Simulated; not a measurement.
# PdHgCl6Cs2, B3LYP5: a self-consistent calculation at fixed positions

Program: an electronic-structure code (development build), plane waves with its own PAW datasets. The cell matches entry 1534699 of the Crystallography Open Database, at 0.983 times its volume per atom.

## Input

Lengths are in Å, energies in eV and positions fractional. Keys for the starting density, mixing and convergence are left out.

```yaml
crystal:
  lattice:
    - [0.0, 7.388369, 0.0]
    - [7.388369, 0.0, 0.0]
    - [3.694185, 3.694185, -5.405081]
  atoms:
    - { symbol: Pd, position: [0.0, 0.0, 0.0] }
    - { symbol: Hg, position: [0.5, 0.5, 0.0] }
    - { symbol: Cl, position: [0.288, 0.288, 0.424] }
    - { symbol: Cl, position: [0.712, 0.712, 0.576] }
    - { symbol: Cs, position: [0.75, 0.25, 0.5] }
    - { symbol: Cs, position: [0.25, 0.75, 0.5] }
    - { symbol: Cl, position: [0.218, 0.218, 0.0] }
    - { symbol: Cl, position: [0.218, 0.782, 0.0] }
    - { symbol: Cl, position: [0.782, 0.782, 0.0] }
    - { symbol: Cl, position: [0.782, 0.218, 0.0] }
kpoints:
  mp_grid: { grid: [2, 2, 2], shift: [0, 0, 0] }
magnetization:
  spin_polarized: false
scf:
  occupations: { method: fermi_dirac }
hamiltonian:
  pseudopotentials: { kind: paw }
  xc: b3lyp5
basis:
  ecutwfc: 420
```

## Result

The hybrid ran on the mesh above. Its free energy and density were then corrected to a 3×3×4 mesh, by adding the change that a BLYP run showed between the two meshes.

- Free energy: -38672.3695 eV per cell, -3867.2369 eV per atom (its zero depends on the PAW datasets)
- Valence electrons: 98
- k-points at the start of the run: 4
- Spin: not polarised

Electrons near each atom are the smooth valence density's integral over a sphere (radii in Å: Pd 1.40, Hg 1.40, Cl 1.28, Cs 1.40). The spheres may overlap, only waves up to 11 Å⁻¹ are summed, and the values aren't ionic charges.

| Atom | Electrons |
|---|---|
| Pd 1 | 17.49 |
| Hg 2 | 18.63 |
| Cl 3 | 6.27 |
| Cl 4 | 6.27 |
| Cs 5 | 6.67 |
| Cs 6 | 6.67 |
| Cl 7 | 6.29 |
| Cl 8 | 6.29 |
| Cl 9 | 6.29 |
| Cl 10 | 6.29 |

Long-wave Fourier components of the smooth valence density, as its integral over the cell times exp(-iG·r), in electrons:

| h k l | d, Å | Re | Im |
|---|---|---|---|
| 0 1 0 | 6.100 | 0.46 | 0.00 |
| 0 1 1 | 6.100 | 0.46 | 0.00 |
| 1 0 0 | 6.100 | 0.46 | 0.00 |
| 1 0 1 | 6.100 | 0.46 | 0.00 |
| 0 0 1 | 5.405 | 32.9 | 0.00 |
| 1 1 1 | 5.224 | 32.1 | 0.00 |
| 1 -1 0 | 5.224 | 32.1 | 0.00 |
| 1 1 0 | 3.756 | 29.0 | 0.00 |
| 1 -1 1 | 3.756 | 29.0 | 0.00 |
| 1 -1 -1 | 3.756 | 29.0 | 0.00 |
| 1 1 2 | 3.756 | 29.0 | 0.00 |
| 0 2 1 | 3.694 | 28.4 | 0.00 |
| 2 0 1 | 3.694 | 28.4 | 0.00 |
| 0 1 2 | 3.239 | 7.28 | 0.00 |

This state isn't known to be the ground state.
